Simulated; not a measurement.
# LiBa2OsO6, r2SCAN: a self-consistent calculation at fixed positions

Program: an electronic-structure code (development build), plane waves with its own PAW datasets. The cell is a slab in vacuum. It was generated, and needn't be a real material.

## Input

Lengths are in Å, energies in eV and positions fractional. Keys for the starting density, mixing and convergence are left out.

```yaml
crystal:
  lattice:
    - [5.634672, 0.0, 0.0]
    - [2.94181, -4.847816, 0.0]
    - [0.0, 0.0, 20.473534]
  atoms:
    - { symbol: Li, position: [0.790263, 0.783388, 0.58482986] }
    - { symbol: Ba, position: [0.46762, 0.443646, 0.52779448] }
    - { symbol: Ba, position: [0.795461, 0.794986, 0.41517014] }
    - { symbol: Os, position: [0.127839, 0.11832, 0.4727725] }
    - { symbol: O, position: [0.268726, 0.288119, 0.41918864] }
    - { symbol: O, position: [0.442597, 0.964376, 0.52522112] }
    - { symbol: O, position: [0.968118, 0.970671, 0.52454596] }
    - { symbol: O, position: [0.814842, 0.276932, 0.41993444] }
    - { symbol: O, position: [0.960764, 0.444673, 0.52433596] }
    - { symbol: O, position: [0.292284, 0.805214, 0.42010052] }
kpoints:
  mp_grid: { grid: [4, 4, 1], shift: [0.0, 0.0, 0.0] }
magnetization:
  spin_polarized: false
scf:
  occupations: { method: methfessel_paxton, width: 0.0553 }
  lower_state_search: "off"
hamiltonian:
  pseudopotentials: { kind: paw }
  xc: r2scan
efield:
  axis: 3
  dipole_correction: true
basis:
  ecutwfc: 500
```

## Result

- Free energy: -26946.6456 eV per cell, -2694.6646 eV per atom (its zero depends on the PAW datasets)
- Energy extrapolated to zero smearing: -26946.6448 eV per cell
- Valence electrons: 75
- k-points at the start of the run: 10
- Spin: not polarised

Electrons near each atom are the smooth valence density's integral over a sphere (radii in Å: Li 1.40, Ba 1.40, Os 1.40, O 0.95). The spheres may overlap, only waves up to 11 Å⁻¹ are summed, and the values aren't ionic charges.

| Atom | Electrons |
|---|---|
| Li 1 | 2.78 |
| Ba 2 | 7.38 |
| Ba 3 | 7.36 |
| Os 4 | 16.34 |
| O 5 | 5.69 |
| O 6 | 5.76 |
| O 7 | 5.77 |
| O 8 | 5.71 |
| O 9 | 5.74 |
| O 10 | 5.70 |

Long-wave Fourier components of the smooth valence density, as its integral over the cell times exp(-iG·r), in electrons:

| h k l | d, Å | Re | Im |
|---|---|---|---|
| 0 0 1 | 20.474 | -69.5 | -10.4 |
| 0 0 2 | 10.237 | 54.7 | 17.1 |
| 0 0 3 | 6.824 | -35.3 | -17.7 |
| 0 0 4 | 5.118 | 16.5 | 12.4 |
| 1 1 0 | 4.926 | -1.72 | -13.0 |
| 0 1 0 | 4.848 | 10.6 | -7.63 |
| 1 0 0 | 4.817 | 10.4 | -7.24 |
| 1 1 1 | 4.789 | -1.52 | 12.7 |
| 1 1 -1 | 4.789 | 4.08 | 12.9 |
| 0 1 1 | 4.717 | -12.1 | 5.79 |
| 0 1 -1 | 4.717 | -8.18 | 9.75 |
| 1 0 1 | 4.689 | -12.1 | 5.22 |
| 1 0 -1 | 4.689 | -7.65 | 9.54 |
| 1 1 2 | 4.439 | 5.06 | -11.7 |

This state isn't known to be the ground state.
